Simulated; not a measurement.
# NiAgO2, PBE: a self-consistent calculation at fixed positions

Program: an electronic-structure code (development build), plane waves with its own PAW datasets. The cell is strained, with displaced atoms. It was generated, and needn't be a real material.

## Input

Lengths are in Å, energies in eV and positions fractional. Keys for the starting density, mixing and convergence are left out.

```yaml
crystal:
  lattice:
    - [2.958446, -0.067142, -0.000376]
    - [-1.537369, 2.636484, -0.103114]
    - [0.037981, -1.983796, 6.267969]
  atoms:
    - { symbol: Ni, position: [0.514118, 0.997582, 0.497634], spin: 2, spin_axis: [1.0, 0.0, 0.0] }
    - { symbol: Ag, position: [0.998118, 0.009416, 0.000597] }
    - { symbol: O, position: [0.120203, 0.227196, 0.346105] }
    - { symbol: O, position: [0.877659, 0.769593, 0.657573] }
kpoints:
  mp_grid: { grid: [7, 7, 3], shift: [0.0, 0.0, 0.5] }
magnetization:
  noncollinear: true
  spin_orbit: false
  spin_spiral: { q: [0.5, 0.0, 0.0] }
scf:
  occupations: { method: fermi_dirac }
hamiltonian:
  pseudopotentials: { kind: paw }
  xc: pbe
basis:
  ecutwfc: 420
```

## Result

- Free energy: -14562.4584 eV per cell, -3640.6146 eV per atom (its zero depends on the PAW datasets)
- Energy extrapolated to zero smearing: -14562.4246 eV per cell
- Valence electrons: 49
- k-points at the start of the run: 74
- Spin: spinor wavefunctions

Electrons near each atom are the smooth valence density's integral over a sphere (radii in Å: Ni 1.38, Ag 1.40, O 0.95). The spheres may overlap, only waves up to 11 Å⁻¹ are summed, and the values aren't ionic charges. The spin moments are the program's own, under a smooth weight round each atom that overlaps its neighbours', so an atom can show some of a neighbour's spin and they needn't add up to the total. Each is in the spiral's frame at its atom.

| Atom | Electrons | Spin moment (x, y, z), μB |
|---|---|---|
| Ni 1 | 18.25 | 0.67, 0.00, 0.00 |
| Ag 2 | 18.05 | 0.00, 0.00, 0.00 |
| O 3 | 5.62 | 0.01, 0.04, 0.00 |
| O 4 | 5.61 | 0.02, -0.05, 0.00 |

Long-wave Fourier components of the smooth valence density, as its integral over the cell times exp(-iG·r), in electrons:

| h k l | d, Å | Re | Im |
|---|---|---|---|
| 0 0 1 | 6.184 | -5.81 | -0.23 |
| 0 0 2 | 3.092 | 23.1 | 0.38 |
| 0 1 -1 | 2.598 | 4.61 | -0.49 |
| 1 -1 0 | 2.581 | 4.87 | 2.06 |
| 1 -1 1 | 2.546 | 23.9 | -0.37 |
| 1 0 0 | 2.484 | 4.11 | 1.24 |
| 1 0 -1 | 2.458 | 23.9 | -1.05 |
| 0 1 0 | 2.449 | 23.7 | -0.43 |
| 0 1 -2 | 2.345 | 14.9 | -0.93 |
| 1 -1 -1 | 2.245 | 14.4 | -0.69 |
| 1 -1 2 | 2.179 | -7.55 | 1.57 |
| 1 0 1 | 2.177 | 14.0 | -0.72 |
| 1 0 -2 | 2.126 | -7.66 | 1.30 |
| 0 0 3 | 2.062 | 4.24 | -0.79 |

This state isn't known to be the ground state.
